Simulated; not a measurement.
# Re4Sb2Zn2, a composed functional: a self-consistent calculation at fixed positions

Program: an electronic-structure code (development build), plane waves with its own PAW datasets. The cell is a known structure type with other elements put in, at an estimated volume. It was generated, and needn't be a real material.

## Input

Lengths are in Å, energies in eV and positions fractional. Keys for the starting density, mixing and convergence are left out.

```yaml
crystal:
  lattice:
    - [0.0, 5.54018, 0.0]
    - [5.54018, 0.0, 0.0]
    - [2.77009, 2.77009, -5.447355]
  atoms:
    - { symbol: Re, position: [0.375, 0.389, 0.75] }
    - { symbol: Re, position: [0.611, 0.125, 0.25] }
    - { symbol: Re, position: [0.875, 0.861, 0.75] }
    - { symbol: Re, position: [0.139, 0.625, 0.25] }
    - { symbol: Sb, position: [0.5, 0.5, 0.0] }
    - { symbol: Sb, position: [0.25, 0.75, 0.5] }
    - { symbol: Zn, position: [0.0, 0.0, 0.0] }
    - { symbol: Zn, position: [0.75, 0.25, 0.5] }
kpoints:
  mp_grid: { grid: [4, 4, 4], shift: [0.0, 0.0, 0.5] }
magnetization:
  spin_polarized: false
scf:
  occupations: { method: gaussian, width: 0.0498 }
  lower_state_search: "off"
hamiltonian:
  pseudopotentials: { kind: paw }
  xc:
    exchange: { pbe: { weight: 1.0, kappa: 0.844, mu: 0.1345 } }
    correlation: pbe
basis:
  ecutwfc: 420
```

## Result

- Free energy: -62318.7707 eV per cell, -7789.8463 eV per atom (its zero depends on the PAW datasets)
- Energy extrapolated to zero smearing: -62318.7587 eV per cell
- Valence electrons: 114
- k-points at the start of the run: 11
- Spin: not polarised

Electrons near each atom are the smooth valence density's integral over a sphere (radii in Å: Re 1.40, Sb 1.40, Zn 1.40). The spheres may overlap, only waves up to 11 Å⁻¹ are summed, and the values aren't ionic charges.

| Atom | Electrons |
|---|---|
| Re 1 | 13.87 |
| Re 2 | 13.87 |
| Re 3 | 13.87 |
| Re 4 | 13.87 |
| Sb 5 | 14.20 |
| Sb 6 | 14.20 |
| Zn 7 | 11.82 |
| Zn 8 | 11.82 |

Long-wave Fourier components of the smooth valence density, as its integral over the cell times exp(-iG·r), in electrons:

| h k l | d, Å | Re | Im |
|---|---|---|---|
| 0 1 0 | 4.938 | -3.17 | 3.17 |
| 0 1 1 | 4.938 | -3.17 | -3.17 |
| 1 0 0 | 4.938 | -3.17 | -3.17 |
| 1 0 1 | 4.938 | -3.17 | 3.17 |
| 1 1 0 | 3.180 | 35.9 | 34.7 |
| 1 1 2 | 3.180 | 35.9 | -34.7 |
| 1 -1 1 | 3.180 | 35.9 | 34.7 |
| 1 -1 -1 | 3.180 | 35.9 | -34.7 |
| 0 1 2 | 3.037 | 0.52 | -0.52 |
| 0 1 -1 | 3.037 | 0.52 | 0.52 |
| 1 0 2 | 3.037 | 0.52 | 0.52 |
| 1 0 -1 | 3.037 | 0.52 | -0.52 |
| 0 2 1 | 2.770 | 2.75 | 0.00 |
| 2 0 1 | 2.770 | 2.75 | 0.00 |

This state isn't known to be the ground state.
